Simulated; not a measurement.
# IrRb2Cl6, CAM-B3LYP: a self-consistent calculation at fixed positions

Program: an electronic-structure code (development build), plane waves with its own PAW datasets. The cell is a known structure type with other elements put in, at an estimated volume. It was generated, and needn't be a real material.

## Input

Lengths are in Å, energies in eV and positions fractional. Keys for the starting density, mixing and convergence are left out.

```yaml
crystal:
  lattice:
    - [3.420657, 5.92475, 0.0]
    - [-3.420657, 5.92475, 0.0]
    - [0.0, 0.0, 5.491907]
  atoms:
    - { symbol: Ir, position: [0.0, 0.0, 0.5] }
    - { symbol: Rb, position: [0.6667, 0.6666, 0.20338] }
    - { symbol: Rb, position: [0.3333, 0.3334, 0.79662] }
    - { symbol: Cl, position: [0.15652, 0.15648, 0.2798] }
    - { symbol: Cl, position: [0.687, 0.15652, 0.2798] }
    - { symbol: Cl, position: [0.15648, 0.687, 0.2798] }
    - { symbol: Cl, position: [0.313, 0.84352, 0.7202] }
    - { symbol: Cl, position: [0.84352, 0.84348, 0.7202] }
    - { symbol: Cl, position: [0.84348, 0.313, 0.7202] }
kpoints:
  mp_grid: { grid: [2, 2, 2], shift: [0, 0, 0] }
magnetization:
  spin_polarized: false
scf:
  occupations: { method: fermi_dirac, width: 0.0574 }
hamiltonian:
  pseudopotentials: { kind: paw }
  xc: cam_b3lyp
basis:
  ecutwfc: 420
```

## Result

The hybrid ran on the mesh above. Its free energy and density were then corrected to a 3×3×4 mesh, by adding the change that a BLYP run showed between the two meshes.

- Free energy: -25049.3284 eV per cell, -2783.2587 eV per atom (its zero depends on the PAW datasets)
- Valence electrons: 77
- k-points at the start of the run: 6
- Spin: not polarised

Electrons near each atom are the smooth valence density's integral over a sphere (radii in Å: Ir 1.40, Rb 1.40, Cl 1.28). The spheres may overlap, only waves up to 11 Å⁻¹ are summed, and the values aren't ionic charges.

| Atom | Electrons |
|---|---|
| Ir 1 | 16.62 |
| Rb 2 | 7.44 |
| Rb 3 | 7.44 |
| Cl 4 | 6.38 |
| Cl 5 | 6.38 |
| Cl 6 | 6.38 |
| Cl 7 | 6.38 |
| Cl 8 | 6.38 |
| Cl 9 | 6.38 |

Long-wave Fourier components of the smooth valence density, as its integral over the cell times exp(-iG·r), in electrons:

| h k l | d, Å | Re | Im |
|---|---|---|---|
| 0 1 0 | 5.925 | 16.0 | 0.00 |
| 1 0 0 | 5.925 | 16.0 | 0.00 |
| 1 1 0 | 5.925 | 16.0 | 0.00 |
| 0 0 1 | 5.492 | -16.6 | 0.00 |
| 0 1 1 | 4.028 | -12.7 | 0.00 |
| 0 1 -1 | 4.028 | -17.3 | 0.00 |
| 1 0 1 | 4.028 | -12.7 | 0.00 |
| 1 0 -1 | 4.028 | -17.3 | 0.00 |
| 1 1 1 | 4.028 | -17.3 | 0.00 |
| 1 1 -1 | 4.028 | -12.7 | 0.00 |
| 1 -1 0 | 3.421 | 12.5 | 0.00 |
| 1 2 0 | 3.421 | 12.5 | 0.00 |
| 2 1 0 | 3.421 | 12.5 | 0.00 |
| 0 2 0 | 2.962 | -4.60 | 0.00 |

This state isn't known to be the ground state.
